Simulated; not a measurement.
# Mg2V4O8, PBE +U: a self-consistent calculation at fixed positions

Program: an electronic-structure code (development build), plane waves with its own PAW datasets. The cell is a known structure type with other elements put in, at an estimated volume. It was generated, and needn't be a real material.

## Input

Lengths are in Å, energies in eV and positions fractional. Keys for the starting density, mixing and convergence are left out.

```yaml
crystal:
  lattice:
    - [0.0, 4.22507784, 4.22507784]
    - [4.22507784, 0.0, 4.22507784]
    - [4.22507784, 4.22507784, 0.0]
  atoms:
    - { symbol: Mg, position: [0.0, 0.0, 0.0] }
    - { symbol: Mg, position: [0.25, 0.25, 0.25] }
    - { symbol: V, position: [0.625, 0.625, 0.625], spin: 2.0 }
    - { symbol: V, position: [0.125, 0.625, 0.625], spin: 2.0 }
    - { symbol: V, position: [0.625, 0.625, 0.125], spin: -2.0 }
    - { symbol: V, position: [0.625, 0.125, 0.625], spin: -2.0 }
    - { symbol: O, position: [0.385, 0.385, 0.385] }
    - { symbol: O, position: [0.405, 0.865, 0.865] }
    - { symbol: O, position: [0.385, 0.385, 0.845] }
    - { symbol: O, position: [0.865, 0.405, 0.865] }
    - { symbol: O, position: [0.845, 0.385, 0.385] }
    - { symbol: O, position: [0.865, 0.865, 0.865] }
    - { symbol: O, position: [0.385, 0.845, 0.385] }
    - { symbol: O, position: [0.865, 0.865, 0.405] }
kpoints:
  mp_grid: { grid: [4, 4, 4], shift: [0.0, 0.0, 0.0] }
magnetization:
  spin_polarized: true
scf:
  occupations: { method: methfessel_paxton, width: 0.0159 }
hamiltonian:
  pseudopotentials: { kind: paw }
  xc: pbe
  hubbard:
    projectors: all-electron-ortho-atomic
    sites: [{ species: V, l: d, u: 2.98, j: 0.98 }]
basis:
  ecutwfc: 420
```

## Result

- Free energy: -20046.2061 eV per cell, -1431.8719 eV per atom (its zero depends on the PAW datasets)
- Energy extrapolated to zero smearing: -20046.2061 eV per cell
- Valence electrons: 120
- k-points at the start of the run: 36 (the crystal's symmetry wasn't imposed)
- Spin: collinear
- Total spin moment of the cell: about 0.0 μB

Electrons near each atom are the smooth valence density's integral over a sphere (radii in Å: Mg 1.40, V 1.40, O 0.95). The spheres may overlap, only waves up to 11 Å⁻¹ are summed, and the values aren't ionic charges. The spin moments are the program's own, from other spheres that don't overlap.

| Atom | Electrons | Spin moment, μB |
|---|---|---|
| Mg 1 | 9.77 | 0.00 |
| Mg 2 | 9.77 | 0.00 |
| V 3 | 12.73 | 1.45 |
| V 4 | 12.73 | 1.46 |
| V 5 | 12.73 | -1.45 |
| V 6 | 12.73 | -1.46 |
| O 7 | 5.78 | 0.00 |
| O 8 | 5.78 | -0.02 |
| O 9 | 5.78 | 0.00 |
| O 10 | 5.78 | 0.02 |
| O 11 | 5.78 | -0.02 |
| O 12 | 5.78 | 0.00 |
| O 13 | 5.78 | 0.02 |
| O 14 | 5.78 | 0.00 |

Long-wave Fourier components of the smooth valence density, as its integral over the cell times exp(-iG·r), in electrons:

| h k l | d, Å | Re | Im |
|---|---|---|---|
| 0 0 1 | 4.879 | -9.45 | 9.45 |
| 0 1 0 | 4.879 | -9.48 | 9.48 |
| 1 0 0 | 4.879 | -9.48 | 9.48 |
| 1 1 1 | 4.879 | -9.45 | -9.45 |
| 1 1 0 | 4.225 | 0.00 | -0.06 |
| 0 1 -1 | 2.988 | 14.8 | 0.00 |
| 1 0 -1 | 2.988 | 14.8 | 0.00 |
| 1 1 2 | 2.988 | 14.8 | 0.00 |
| 1 2 1 | 2.988 | 14.8 | 0.00 |
| 1 -1 0 | 2.988 | 14.7 | 0.00 |
| 2 1 1 | 2.988 | 14.8 | 0.00 |
| 0 1 2 | 2.548 | 16.2 | 16.2 |
| 0 2 1 | 2.548 | 16.3 | 16.3 |
| 1 0 2 | 2.548 | 16.2 | 16.2 |

This state isn't known to be the ground state.
